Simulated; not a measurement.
# Pt4Si4Nb4, r2SCAN: a self-consistent calculation at fixed positions

Program: an electronic-structure code (development build), plane waves with its own PAW datasets. The cell is a known structure type with other elements put in, then strained and with its atoms displaced. It was generated, and needn't be a real material.

## Input

Lengths are in Å, energies in eV and positions fractional. Keys for the starting density, mixing and convergence are left out.

```yaml
crystal:
  lattice:
    - [6.605323, 0.002617, -0.188902]
    - [0.001536, 3.950271, -0.100217]
    - [-0.215774, -0.194998, 7.59602]
  atoms:
    - { symbol: Pt, position: [0.139174, 0.240998, 0.556537] }
    - { symbol: Pt, position: [0.354696, 0.732266, 0.066533] }
    - { symbol: Pt, position: [0.665299, 0.228133, 0.919895] }
    - { symbol: Pt, position: [0.858349, 0.760955, 0.427998] }
    - { symbol: Si, position: [0.779931, 0.241108, 0.64015] }
    - { symbol: Si, position: [0.729793, 0.760918, 0.119997] }
    - { symbol: Si, position: [0.272328, 0.25749, 0.8683] }
    - { symbol: Si, position: [0.226699, 0.782092, 0.371618] }
    - { symbol: Nb, position: [0.029873, 0.23099, 0.196378] }
    - { symbol: Nb, position: [0.466735, 0.763041, 0.689292] }
    - { symbol: Nb, position: [0.534894, 0.252476, 0.316047] }
    - { symbol: Nb, position: [0.968747, 0.752568, 0.840661] }
kpoints:
  mp_grid: { grid: [3, 5, 3], shift: [0.0, 0.5, 0.0] }
magnetization:
  spin_polarized: false
scf:
  occupations: { method: fermi_dirac }
  lower_state_search: "off"
hamiltonian:
  pseudopotentials: { kind: paw }
  xc: r2scan
basis:
  ecutwfc: 500
```

## Result

- Free energy: -70965.9935 eV per cell, -5913.8328 eV per atom (its zero depends on the PAW datasets)
- Energy extrapolated to zero smearing: -70965.8793 eV per cell
- Valence electrons: 140
- k-points at the start of the run: 23
- Spin: not polarised

Electrons near each atom are the smooth valence density's integral over a sphere (radii in Å: Pt 1.40, Si 1.40, Nb 1.40). The spheres may overlap, only waves up to 11 Å⁻¹ are summed, and the values aren't ionic charges.

| Atom | Electrons |
|---|---|
| Pt 1 | 17.28 |
| Pt 2 | 17.24 |
| Pt 3 | 17.34 |
| Pt 4 | 17.23 |
| Si 5 | 3.83 |
| Si 6 | 3.82 |
| Si 7 | 3.73 |
| Si 8 | 3.88 |
| Nb 9 | 11.21 |
| Nb 10 | 11.13 |
| Nb 11 | 11.08 |
| Nb 12 | 11.19 |

Long-wave Fourier components of the smooth valence density, as its integral over the cell times exp(-iG·r), in electrons:

| h k l | d, Å | Re | Im |
|---|---|---|---|
| 0 0 1 | 7.579 | 0.58 | -0.91 |
| 1 0 0 | 6.597 | 2.76 | 1.49 |
| 1 0 -1 | 5.123 | -15.6 | 3.27 |
| 1 0 1 | 4.842 | -18.5 | -0.45 |
| 0 1 0 | 3.946 | 4.36 | 0.07 |
| 0 0 2 | 3.790 | 11.3 | 5.94 |
| 0 1 -1 | 3.576 | 2.17 | 2.12 |
| 0 1 1 | 3.429 | -4.56 | 3.77 |
| 1 -1 0 | 3.389 | 0.05 | 3.66 |
| 1 1 0 | 3.385 | 3.02 | 0.85 |
| 1 0 -2 | 3.370 | 31.8 | -4.48 |
| 2 0 0 | 3.299 | 8.73 | 1.18 |
| 1 0 2 | 3.208 | -23.8 | 1.34 |
| 1 1 -1 | 3.178 | 26.5 | 2.89 |

This state isn't known to be the ground state.
